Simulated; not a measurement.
# Bi2Ni4, a composed functional: a self-consistent calculation at fixed positions

Program: an electronic-structure code (development build), plane waves with its own PAW datasets. The cell is a known structure type with other elements put in, then strained and with its atoms displaced. It was generated, and needn't be a real material.

## Input

Lengths are in Å, energies in eV and positions fractional. Keys for the starting density, mixing and convergence are left out.

```yaml
crystal:
  lattice:
    - [0.052925, 3.453589, 3.63858]
    - [3.701246, 0.090958, 3.600547]
    - [3.791096, 3.505407, 0.001108]
  atoms:
    - { symbol: Bi, position: [0.002143, 0.986232, 0.03986] }
    - { symbol: Bi, position: [0.268776, 0.258865, 0.236377] }
    - { symbol: Ni, position: [0.580929, 0.646516, 0.639359] }
    - { symbol: Ni, position: [0.158234, 0.640106, 0.630933] }
    - { symbol: Ni, position: [0.678449, 0.572597, 0.14517] }
    - { symbol: Ni, position: [0.614881, 0.110708, 0.649502] }
kpoints:
  mp_grid: { grid: [5, 5, 4], shift: [0.0, 0.5, 0.5] }
magnetization:
  spin_polarized: false
scf:
  occupations: { method: fermi_dirac }
  lower_state_search: "off"
hamiltonian:
  pseudopotentials: { kind: paw }
  xc: { exchange: { pbe: 0.35, slater: 0.65 }, correlation: pbe }
basis:
  ecutwfc: 420
```

## Result

- Free energy: -47367.6532 eV per cell, -7894.6089 eV per atom (its zero depends on the PAW datasets)
- Energy extrapolated to zero smearing: -47367.5267 eV per cell
- Valence electrons: 102
- k-points at the start of the run: 50
- Spin: not polarised

Electrons near each atom are the smooth valence density's integral over a sphere (radii in Å: Bi 1.40, Ni 1.38). The spheres may overlap, only waves up to 11 Å⁻¹ are summed, and the values aren't ionic charges.

| Atom | Electrons |
|---|---|
| Bi 1 | 12.89 |
| Bi 2 | 12.94 |
| Ni 3 | 17.79 |
| Ni 4 | 17.80 |
| Ni 5 | 17.71 |
| Ni 6 | 17.68 |

Long-wave Fourier components of the smooth valence density, as its integral over the cell times exp(-iG·r), in electrons:

| h k l | d, Å | Re | Im |
|---|---|---|---|
| 1 1 1 | 4.197 | -15.6 | -6.91 |
| 0 0 1 | 4.192 | -9.09 | 10.5 |
| 1 0 0 | 4.112 | -14.2 | 8.22 |
| 0 1 0 | 4.055 | -11.4 | 11.6 |
| 0 1 1 | 3.717 | -7.46 | -1.66 |
| 1 1 0 | 3.619 | 4.27 | 1.60 |
| 1 0 1 | 3.432 | 11.1 | -3.68 |
| 1 0 -1 | 2.607 | 12.3 | 12.3 |
| 1 2 1 | 2.580 | 11.7 | -4.47 |
| 1 1 2 | 2.574 | 11.9 | -5.58 |
| 2 1 1 | 2.504 | 13.5 | -4.82 |
| 0 1 -1 | 2.476 | 13.6 | -8.41 |
| 1 -1 0 | 2.473 | 8.76 | -1.92 |
| 0 1 2 | 2.249 | 21.6 | 17.5 |

This state isn't known to be the ground state.
